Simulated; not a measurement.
# YOs2Si2, PBE: a self-consistent calculation at fixed positions

Program: an electronic-structure code (development build), plane waves with its own PAW datasets. The cell is a known structure type with other elements put in, at an estimated volume. It was generated, and needn't be a real material.

## Input

Lengths are in Å, energies in eV and positions fractional. Keys for the starting density, mixing and convergence are left out.

```yaml
crystal:
  lattice:
    - [0.0, 4.169546, 0.0]
    - [4.169546, 0.0, 0.0]
    - [2.084773, 2.084773, -4.871427]
  atoms:
    - { symbol: "Y", position: [0.0, 0.0, 0.0] }
    - { symbol: Os, position: [0.75, 0.25, 0.5] }
    - { symbol: Os, position: [0.25, 0.75, 0.5] }
    - { symbol: Si, position: [0.375, 0.375, 0.25] }
    - { symbol: Si, position: [0.625, 0.625, 0.75] }
kpoints:
  mp_grid: { grid: [5, 5, 4], shift: [0.5, 0.5, 0.0] }
magnetization:
  spin_polarized: false
scf:
  occupations: { method: cold, width: 0.0394 }
  lower_state_search: "off"
hamiltonian:
  pseudopotentials: { kind: paw }
  xc: pbe
basis:
  ecutwfc: 420
```

## Result

- Free energy: -27892.9505 eV per cell, -5578.5901 eV per atom (its zero depends on the PAW datasets)
- Energy extrapolated to zero smearing: -27892.9504 eV per cell
- Valence electrons: 51
- k-points at the start of the run: 33
- Spin: not polarised

Electrons near each atom are the smooth valence density's integral over a sphere (radii in Å: Y 1.40, Os 1.40, Si 1.40). The spheres may overlap, only waves up to 11 Å⁻¹ are summed, and the values aren't ionic charges.

| Atom | Electrons |
|---|---|
| Y 1 | 8.86 |
| Os 2 | 15.08 |
| Os 3 | 15.08 |
| Si 4 | 4.05 |
| Si 5 | 4.05 |

Long-wave Fourier components of the smooth valence density, as its integral over the cell times exp(-iG·r), in electrons:

| h k l | d, Å | Re | Im |
|---|---|---|---|
| 0 0 1 | 4.871 | -17.7 | 0.00 |
| 0 1 0 | 3.833 | 4.07 | 0.00 |
| 0 1 1 | 3.833 | 4.08 | 0.00 |
| 1 0 0 | 3.833 | 4.07 | 0.00 |
| 1 0 1 | 3.833 | 4.08 | 0.00 |
| 1 1 1 | 2.948 | -10.7 | 0.00 |
| 1 -1 0 | 2.948 | -10.7 | 0.00 |
| 0 1 2 | 2.562 | 5.16 | 0.00 |
| 0 1 -1 | 2.562 | 5.16 | 0.00 |
| 1 0 2 | 2.562 | 5.16 | 0.00 |
| 1 0 -1 | 2.562 | 5.16 | 0.00 |
| 1 1 0 | 2.522 | 18.9 | 0.00 |
| 1 1 2 | 2.522 | 18.9 | 0.00 |
| 1 -1 1 | 2.522 | 18.9 | 0.00 |

This state isn't known to be the ground state.
